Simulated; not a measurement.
# Cr2Se2, PBEsol +U: a self-consistent calculation at fixed positions

Program: an electronic-structure code (development build), plane waves with its own PAW datasets. The cell is a known structure type with other elements put in, at an estimated volume. It was generated, and needn't be a real material.

## Input

Lengths are in Å, energies in eV and positions fractional. Keys for the starting density, mixing and convergence are left out.

```yaml
crystal:
  lattice:
    - [5.48386116, 2.74193058, 2.74193058]
    - [2.74193058, 5.48386116, 2.74193058]
    - [2.74193058, 2.74193058, 5.48386116]
  atoms:
    - { symbol: Cr, position: [0.0, 0.0, 0.0], spin: 4.0 }
    - { symbol: Cr, position: [0.5, 0.5, 0.5], spin: 4.0 }
    - { symbol: Se, position: [0.25, 0.25, 0.25] }
    - { symbol: Se, position: [0.75, 0.75, 0.75] }
kpoints:
  mp_grid: { grid: [5, 5, 5], shift: [0.5, 0.5, 0.5] }
magnetization:
  spin_polarized: true
scf:
  occupations: { method: fermi_dirac }
hamiltonian:
  pseudopotentials: { kind: paw }
  xc: pbesol
  hubbard:
    projectors: all-electron-ortho-atomic
    sites: [{ species: Cr, l: d, u_eff: 5.98 }]
basis:
  ecutwfc: 420
```

## Result

- Free energy: -17543.2427 eV per cell, -4385.8107 eV per atom (its zero depends on the PAW datasets)
- Energy extrapolated to zero smearing: -17543.2205 eV per cell
- Valence electrons: 60
- k-points at the start of the run: 19
- Spin: collinear
- Total spin moment of the cell: about 8.0 μB

Electrons near each atom are the smooth valence density's integral over a sphere (radii in Å: Cr 1.40, Se 1.40). The spheres may overlap, only waves up to 11 Å⁻¹ are summed, and the values aren't ionic charges. The spin moments are the program's own, from other spheres that don't overlap.

| Atom | Electrons | Spin moment, μB |
|---|---|---|
| Cr 1 | 12.92 | 3.99 |
| Cr 2 | 12.92 | 3.99 |
| Se 3 | 15.06 | -0.38 |
| Se 4 | 15.06 | -0.38 |

Long-wave Fourier components of the smooth valence density, as the integral over the cell of the density times exp(-iG·r), in electrons:

| h k l | d, Å | Re | Im |
|---|---|---|---|
| 0 1 1 | 3.166 | -3.10 | 0.00 |
| 1 0 1 | 3.166 | -3.10 | 0.00 |
| 1 1 0 | 3.166 | -3.10 | 0.00 |
| 2 2 2 | 3.166 | -3.09 | 0.00 |
| 1 1 2 | 2.742 | 38.1 | 0.00 |
| 1 2 1 | 2.742 | 38.1 | 0.00 |
| 2 1 1 | 2.742 | 38.1 | 0.00 |
| 2 3 3 | 1.939 | 28.1 | 0.00 |
| 0 1 -1 | 1.939 | 28.1 | 0.00 |
| 1 0 -1 | 1.939 | 28.1 | 0.00 |
| 1 -1 0 | 1.939 | 28.1 | 0.00 |
| 3 2 3 | 1.939 | 28.1 | 0.00 |
| 3 3 2 | 1.939 | 28.1 | 0.00 |
| 1 3 2 | 1.653 | -1.95 | 0.00 |

This state isn't known to be the ground state.
